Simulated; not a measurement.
# Na2Fe2W6, r2SCAN: a self-consistent calculation at fixed positions

Program: an electronic-structure code (development build), plane waves with its own PAW datasets. The cell is a known structure type with other elements put in, at an estimated volume. It was generated, and needn't be a real material.

## Input

Lengths are in Å, energies in eV and positions fractional. Keys for the starting density, mixing and convergence are left out.

```yaml
crystal:
  lattice:
    - [3.432488, 0.0, 0.0]
    - [1.716244, -5.583835, 0.0]
    - [0.0, 0.0, -8.159399]
  atoms:
    - { symbol: Na, position: [0.7457, 0.5086, 0.75] }
    - { symbol: Na, position: [0.2543, 0.4914, 0.25] }
    - { symbol: Fe, position: [0.0, 0.0, 0.0] }
    - { symbol: Fe, position: [0.0, 0.0, 0.5] }
    - { symbol: W, position: [0.0842, 0.8316, 0.75] }
    - { symbol: W, position: [0.9158, 0.1684, 0.25] }
    - { symbol: W, position: [0.6278, 0.7444, 0.0563] }
    - { symbol: W, position: [0.3722, 0.2556, 0.5563] }
    - { symbol: W, position: [0.3722, 0.2556, 0.9437] }
    - { symbol: W, position: [0.6278, 0.7444, 0.4437] }
kpoints:
  mp_grid: { grid: [6, 3, 3], shift: [0.0, 0.0, 0.0] }
magnetization:
  spin_polarized: false
scf:
  occupations: { method: gaussian, width: 0.1337 }
  lower_state_search: "off"
hamiltonian:
  pseudopotentials: { kind: paw }
  xc: r2scan
basis:
  ecutwfc: 500
```

## Result

- Free energy: -74314.1674 eV per cell, -7431.4167 eV per atom (its zero depends on the PAW datasets)
- Energy extrapolated to zero smearing: -74314.1256 eV per cell
- Valence electrons: 134
- k-points at the start of the run: 20
- Spin: not polarised

Electrons near each atom are the smooth valence density's integral over a sphere (radii in Å: Na 1.40, Fe 1.40, W 1.40). The spheres may overlap, only waves up to 11 Å⁻¹ are summed, and the values aren't ionic charges.

| Atom | Electrons |
|---|---|
| Na 1 | 9.18 |
| Na 2 | 9.18 |
| Fe 3 | 17.56 |
| Fe 4 | 17.56 |
| W 5 | 12.51 |
| W 6 | 12.51 |
| W 7 | 12.48 |
| W 8 | 12.48 |
| W 9 | 12.48 |
| W 10 | 12.48 |

Long-wave Fourier components of the smooth valence density, as its integral over the cell times exp(-iG·r), in electrons:

| h k l | d, Å | Re | Im |
|---|---|---|---|
| 0 1 0 | 5.584 | 22.3 | 0.00 |
| 0 1 1 | 4.608 | -4.59 | 0.00 |
| 0 1 -1 | 4.608 | 4.59 | 0.00 |
| 0 0 2 | 4.080 | 21.7 | 0.00 |
| 0 1 2 | 3.294 | 29.3 | 0.00 |
| 0 1 -2 | 3.294 | 29.3 | 0.00 |
| 1 0 0 | 3.281 | 15.3 | 0.00 |
| 1 1 0 | 3.281 | 15.3 | 0.00 |
| 1 0 1 | 3.044 | 1.55 | 0.00 |
| 1 0 -1 | 3.044 | -1.55 | 0.00 |
| 1 1 1 | 3.044 | -1.54 | 0.00 |
| 1 1 -1 | 3.044 | 1.54 | 0.00 |
| 0 2 0 | 2.792 | 1.21 | 0.00 |
| 0 2 1 | 2.642 | -9.80 | 0.00 |

This state isn't known to be the ground state.
